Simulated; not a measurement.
# H5BFeMg2, r2SCAN: a self-consistent calculation at fixed positions

Program: an electronic-structure code (development build), plane waves with its own PAW datasets. The cell is a crystal's, with a point defect. It was generated, and needn't be a real material.

## Input

Lengths are in Å, energies in eV and positions fractional. Keys for the starting density, mixing and convergence are left out.

```yaml
crystal:
  lattice:
    - [0.019807, 3.204294, 3.255502]
    - [3.270778, -0.034362, 3.309671]
    - [3.205796, 3.193481, 0.03062]
  atoms:
    - { symbol: H, position: [0.738727, 0.297885, 0.231233] }
    - { symbol: H, position: [0.277169, 0.755008, 0.198555] }
    - { symbol: H, position: [0.243423, 0.714952, 0.7439] }
    - { symbol: H, position: [0.684158, 0.289936, 0.77324] }
    - { symbol: B, position: [0.260778, 0.216734, 0.760913] }
    - { symbol: H, position: [0.74237, 0.758278, 0.249539] }
    - { symbol: Fe, position: [0.016527, 0.990894, 0.971995] }
    - { symbol: Mg, position: [0.223036, 0.213297, 0.291998] }
    - { symbol: Mg, position: [0.687219, 0.716993, 0.780033] }
kpoints:
  mp_grid: { grid: [5, 5, 5], shift: [0.5, 0.5, 0.0] }
magnetization:
  spin_polarized: false
scf:
  occupations: { method: fermi_dirac }
  lower_state_search: "off"
hamiltonian:
  pseudopotentials: { kind: paw }
  xc: r2scan
basis:
  ecutwfc: 500
```

## Result

- Free energy: -8572.1837 eV per cell, -952.4649 eV per atom (its zero depends on the PAW datasets)
- Energy extrapolated to zero smearing: -8572.1760 eV per cell
- Valence electrons: 44
- k-points at the start of the run: 63
- Spin: not polarised

Electrons near each atom are the smooth valence density's integral over a sphere (radii in Å: H 0.66, B 1.15, Fe 1.40, Mg 1.40). The spheres may overlap, only waves up to 11 Å⁻¹ are summed, and the values aren't ionic charges.

| Atom | Electrons |
|---|---|
| H 1 | 0.63 |
| H 2 | 0.72 |
| H 3 | 0.68 |
| H 4 | 0.65 |
| B 5 | 3.89 |
| H 6 | 0.70 |
| Fe 7 | 17.20 |
| Mg 8 | 9.16 |
| Mg 9 | 9.27 |

Long-wave Fourier components of the smooth valence density, as its integral over the cell times exp(-iG·r), in electrons:

| h k l | d, Å | Re | Im |
|---|---|---|---|
| 0 1 0 | 3.797 | 13.0 | -0.26 |
| 1 1 1 | 3.743 | 14.8 | 1.13 |
| 1 0 0 | 3.714 | 10.4 | -3.01 |
| 0 0 1 | 3.697 | 12.5 | 3.53 |
| 1 1 0 | 3.266 | -0.21 | -7.96 |
| 0 1 1 | 3.227 | -0.61 | 3.02 |
| 1 0 1 | 3.216 | -0.06 | -0.23 |
| 1 2 1 | 2.326 | 19.1 | 7.30 |
| 0 1 -1 | 2.300 | 19.2 | 4.09 |
| 1 -1 0 | 2.294 | 21.0 | -1.32 |
| 2 1 1 | 2.284 | 18.3 | 6.43 |
| 1 0 -1 | 2.266 | 18.2 | 3.34 |
| 1 1 2 | 2.262 | 20.4 | 3.07 |
| 1 2 0 | 1.985 | 8.38 | 0.62 |

This state isn't known to be the ground state.
